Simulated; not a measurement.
# Cs2Cr2Cl6Br, r2SCAN: a self-consistent calculation at fixed positions

Program: an electronic-structure code (development build), plane waves with its own PAW datasets. The cell is a crystal's, with a point defect. It was generated, and needn't be a real material.

## Input

Lengths are in Å, energies in eV and positions fractional. Keys for the starting density, mixing and convergence are left out.

```yaml
crystal:
  lattice:
    - [3.738356, 6.474519, -0.002442]
    - [-3.728085, 6.46859, 0.006976]
    - [-0.008078, 0.002245, 6.398659]
  atoms:
    - { symbol: Cs, position: [0.334938, 0.348674, 0.745606] }
    - { symbol: Cs, position: [0.670099, 0.653806, 0.248847] }
    - { symbol: Cr, position: [0.986063, 0.013192, 0.014698] }
    - { symbol: Cr, position: [0.99039, 0.97814, 0.512887] }
    - { symbol: Cl, position: [0.148742, 0.687333, 0.280977] }
    - { symbol: Cl, position: [0.300482, 0.85734, 0.788126] }
    - { symbol: Cl, position: [0.165238, 0.172794, 0.262649] }
    - { symbol: Cl, position: [0.861967, 0.312072, 0.78155] }
    - { symbol: Cl, position: [0.684322, 0.154754, 0.290272] }
    - { symbol: Cl, position: [0.827733, 0.852789, 0.789102] }
    - { symbol: Br, position: [0.600178, 0.608472, 0.773208] }
kpoints:
  mp_grid: { grid: [3, 3, 3], shift: [0.5, 0.0, 0.5] }
magnetization:
  spin_polarized: false
scf:
  occupations: { method: fermi_dirac, width: 0.0148 }
  lower_state_search: "off"
hamiltonian:
  pseudopotentials: { kind: paw }
  xc: r2scan
basis:
  ecutwfc: 500
```

## Result

- Free energy: -27438.1380 eV per cell, -2494.3762 eV per atom (its zero depends on the PAW datasets)
- Energy extrapolated to zero smearing: -27438.1323 eV per cell
- Valence electrons: 95
- k-points at the start of the run: 14
- Spin: not polarised

Electrons near each atom are the smooth valence density's integral over a sphere (radii in Å: Cs 1.40, Cr 1.40, Cl 1.28, Br 1.40). The spheres may overlap, only waves up to 11 Å⁻¹ are summed, and the values aren't ionic charges.

| Atom | Electrons |
|---|---|
| Cs 1 | 6.67 |
| Cs 2 | 6.69 |
| Cr 3 | 12.95 |
| Cr 4 | 12.94 |
| Cl 5 | 6.23 |
| Cl 6 | 6.46 |
| Cl 7 | 6.18 |
| Cl 8 | 6.45 |
| Cl 9 | 6.23 |
| Cl 10 | 6.24 |
| Br 11 | 6.69 |

Long-wave Fourier components of the smooth valence density, as its integral over the cell times exp(-iG·r), in electrons:

| h k l | d, Å | Re | Im |
|---|---|---|---|
| 1 0 0 | 6.472 | 22.9 | 4.97 |
| 1 1 0 | 6.471 | 27.2 | -2.51 |
| 0 1 0 | 6.463 | 21.8 | 3.49 |
| 0 0 1 | 6.399 | 1.58 | 5.07 |
| 1 0 -1 | 4.554 | 1.16 | 5.17 |
| 0 1 1 | 4.553 | -1.62 | -3.19 |
| 1 1 1 | 4.552 | 2.98 | -3.79 |
| 1 1 -1 | 4.548 | -2.92 | -7.10 |
| 1 0 1 | 4.546 | -0.99 | -1.97 |
| 0 1 -1 | 4.541 | 2.06 | 2.44 |
| 2 1 0 | 3.738 | 21.5 | 6.24 |
| 1 -1 0 | 3.733 | 25.0 | 1.60 |
| 1 2 0 | 3.733 | 21.4 | 7.23 |
| 2 0 0 | 3.236 | 5.28 | -0.85 |

This state isn't known to be the ground state.
